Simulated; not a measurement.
# SeTi, a composed functional: a self-consistent calculation at fixed positions

Program: an electronic-structure code (development build), plane waves with its own PAW datasets. The cell is a known structure type with other elements put in, then strained and with its atoms displaced. It was generated, and needn't be a real material.

## Input

Lengths are in Å, energies in eV and positions fractional. Keys for the starting density, mixing and convergence are left out.

```yaml
crystal:
  lattice:
    - [0.064391, 2.582451, 2.628135]
    - [2.626048, 0.064379, 2.628148]
    - [2.622194, 2.578609, 0.068233]
  atoms:
    - { symbol: Se, position: [0.449, 0.445917, 0.519774] }
    - { symbol: Ti, position: [0.031887, 0.957944, 0.000697], spin: 1.0 }
kpoints:
  mp_grid: { grid: [6, 6, 6], shift: [0, 0, 0] }
magnetization:
  spin_polarized: true
scf:
  occupations: { method: fermi_dirac }
hamiltonian:
  pseudopotentials: { kind: paw }
  xc:
    exchange: pbe
    correlation: pbe
    exx: { coeff: 0.198, omega: 0.305 }
basis:
  ecutwfc: 420
```

## Result

- Free energy: -7970.8625 eV per cell, -3985.4312 eV per atom (its zero depends on the PAW datasets)
- Energy extrapolated to zero smearing: -7970.8452 eV per cell
- Valence electrons: 28
- k-points at the start of the run: 112
- Spin: collinear
- Total spin moment of the cell: about 1.3 μB

Electrons near each atom are the smooth valence density's integral over a sphere (radii in Å: Se 1.40, Ti 1.40). The spheres may overlap, only waves up to 11 Å⁻¹ are summed, and the values aren't ionic charges. The spin moments are the program's own, from other spheres that don't overlap.

| Atom | Electrons | Spin moment, μB |
|---|---|---|
| Se 1 | 15.48 | 0.00 |
| Ti 2 | 11.11 | 0.97 |

Long-wave Fourier components of the smooth valence density, as its integral over the cell times exp(-iG·r), in electrons:

| h k l | d, Å | Re | Im |
|---|---|---|---|
| 1 1 1 | 3.052 | -2.07 | -5.27 |
| 1 0 0 | 2.953 | -3.18 | -4.92 |
| 0 1 0 | 2.952 | -3.21 | -1.73 |
| 0 0 1 | 2.947 | -3.49 | 1.32 |
| 1 1 0 | 2.593 | 14.1 | 6.40 |
| 0 1 1 | 2.591 | 15.9 | 3.78 |
| 1 0 1 | 2.547 | 15.6 | 0.59 |
| 1 2 1 | 1.857 | 8.80 | 6.95 |
| 2 1 1 | 1.841 | 8.93 | 4.79 |
| 1 1 2 | 1.838 | 10.9 | 3.10 |
| 1 0 -1 | 1.809 | 10.5 | 2.20 |
| 1 -1 0 | 1.796 | 10.7 | -2.01 |
| 0 1 -1 | 1.794 | 10.2 | 4.20 |
| 2 2 1 | 1.587 | 1.14 | -5.12 |

This state isn't known to be the ground state.
